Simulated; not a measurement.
# TiRh3, PBE: a self-consistent calculation at fixed positions

Program: an electronic-structure code (development build), plane waves with its own PAW datasets. The cell is strained, with displaced atoms. It was generated, and needn't be a real material.

## Input

Lengths are in Å, energies in eV and positions fractional. Keys for the starting density, mixing and convergence are left out.

```yaml
crystal:
  lattice:
    - [3.777646, -0.01107, -0.027804]
    - [-0.01107, 3.802163, 0.093033]
    - [-0.027804, 0.093033, 3.726756]
  atoms:
    - { symbol: Ti, position: [0.023702, 0.990722, 0.985947] }
    - { symbol: Rh, position: [0.008082, 0.503402, 0.526686] }
    - { symbol: Rh, position: [0.485556, 0.036187, 0.441442] }
    - { symbol: Rh, position: [0.477879, 0.552683, 0.987546] }
kpoints:
  mp_grid: { grid: [5, 5, 5], shift: [0.0, 0.5, 0.0] }
magnetization:
  spin_polarized: false
scf:
  occupations: { method: fermi_dirac }
  lower_state_search: "off"
hamiltonian:
  pseudopotentials: { kind: paw }
  xc: pbe
basis:
  ecutwfc: 420
```

## Result

- Free energy: -21709.9514 eV per cell, -5427.4879 eV per atom (its zero depends on the PAW datasets)
- Energy extrapolated to zero smearing: -21709.8884 eV per cell
- Valence electrons: 63
- k-points at the start of the run: 63
- Spin: not polarised

Electrons near each atom are the smooth valence density's integral over a sphere (radii in Å: Ti 1.40, Rh 1.40). The spheres may overlap, only waves up to 11 Å⁻¹ are summed, and the values aren't ionic charges.

| Atom | Electrons |
|---|---|
| Ti 1 | 11.46 |
| Rh 2 | 16.64 |
| Rh 3 | 16.65 |
| Rh 4 | 16.70 |

Long-wave Fourier components of the smooth valence density, as its integral over the cell times exp(-iG·r), in electrons:

| h k l | d, Å | Re | Im |
|---|---|---|---|
| 0 1 0 | 3.799 | -3.65 | 2.05 |
| 1 0 0 | 3.777 | -3.92 | -4.82 |
| 0 0 1 | 3.723 | -3.03 | -0.68 |
| 0 1 1 | 2.727 | -2.93 | 0.23 |
| 1 -1 0 | 2.686 | -3.74 | 0.25 |
| 1 1 0 | 2.671 | -3.12 | -0.45 |
| 1 0 -1 | 2.671 | -3.49 | -5.93 |
| 1 0 1 | 2.632 | -3.52 | 3.81 |
| 0 1 -1 | 2.596 | -0.62 | 10.2 |
| 1 -1 -1 | 2.226 | 27.7 | 2.05 |
| 1 1 1 | 2.196 | 27.7 | -0.94 |
| 1 1 -1 | 2.146 | 26.0 | -5.75 |
| 1 -1 1 | 2.133 | 24.1 | 6.38 |
| 0 2 0 | 1.899 | 20.8 | -6.20 |

This state isn't known to be the ground state.
